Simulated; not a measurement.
# Al2FeO3H2, a composed functional: a self-consistent calculation at fixed positions

Program: an electronic-structure code (development build), plane waves with its own PAW datasets. The cell is a crystal's, with a point defect. It was generated, and needn't be a real material.

## Input

Lengths are in Å, energies in eV and positions fractional. Keys for the starting density, mixing and convergence are left out.

```yaml
crystal:
  lattice:
    - [4.67677, 0.056162, 0.019564]
    - [0.050343, 4.310393, -0.053379]
    - [0.011757, -0.035787, 2.838555]
  atoms:
    - { symbol: Al, position: [0.027274, 0.249048, 0.012872] }
    - { symbol: Al, position: [0.487506, 0.722908, 0.507561] }
    - { symbol: Fe, position: [0.33802, 0.509145, 0.007718] }
    - { symbol: O, position: [0.862298, 0.490989, 0.487885] }
    - { symbol: O, position: [0.642971, 0.997371, 0.993307] }
    - { symbol: O, position: [0.139224, 0.005322, 0.524651] }
    - { symbol: H, position: [0.528614, 0.194369, 0.001092] }
    - { symbol: H, position: [0.004289, 0.784988, 0.492867] }
kpoints:
  mp_grid: { grid: [4, 4, 6], shift: [0.0, 0.0, 0.5] }
magnetization:
  spin_polarized: false
scf:
  occupations: { method: cold, width: 0.2375 }
  lower_state_search: "off"
hamiltonian:
  pseudopotentials: { kind: paw }
  xc: { exchange: { rpw86: 0.59, pbe: 0.41 }, correlation: pbe }
basis:
  ecutwfc: 420
```

## Result

- Free energy: -7319.9540 eV per cell, -914.9943 eV per atom (its zero depends on the PAW datasets)
- Energy extrapolated to zero smearing: -7319.9636 eV per cell
- Valence electrons: 42
- k-points at the start of the run: 48
- Spin: not polarised

Electrons near each atom are the smooth valence density's integral over a sphere (radii in Å: Al 1.40, Fe 1.40, O 0.95, H 0.66). The spheres may overlap, only waves up to 11 Å⁻¹ are summed, and the values aren't ionic charges.

| Atom | Electrons |
|---|---|
| Al 1 | 4.65 |
| Al 2 | 4.95 |
| Fe 3 | 16.96 |
| O 4 | 5.80 |
| O 5 | 5.94 |
| O 6 | 5.96 |
| H 7 | 1.10 |
| H 8 | 0.77 |

Long-wave Fourier components of the smooth valence density, as its integral over the cell times exp(-iG·r), in electrons:

| h k l | d, Å | Re | Im |
|---|---|---|---|
| 1 0 0 | 4.676 | -3.89 | -8.07 |
| 0 1 0 | 4.309 | -8.33 | 0.37 |
| 1 1 0 | 3.207 | 4.16 | 5.99 |
| 1 -1 0 | 3.131 | 2.91 | 7.73 |
| 0 0 1 | 2.838 | 7.02 | -0.08 |
| 1 0 1 | 2.435 | -13.1 | -5.30 |
| 1 0 -1 | 2.417 | -13.3 | -5.94 |
| 0 1 -1 | 2.398 | -6.17 | -1.61 |
| 0 1 1 | 2.343 | -6.04 | 1.49 |
| 2 0 0 | 2.338 | -5.53 | 5.23 |
| 0 2 0 | 2.154 | 18.7 | -0.92 |
| 1 1 -1 | 2.139 | 2.24 | 15.1 |
| 1 -1 1 | 2.128 | 2.63 | 15.8 |
| 1 1 1 | 2.112 | 3.14 | 15.2 |

This state isn't known to be the ground state.
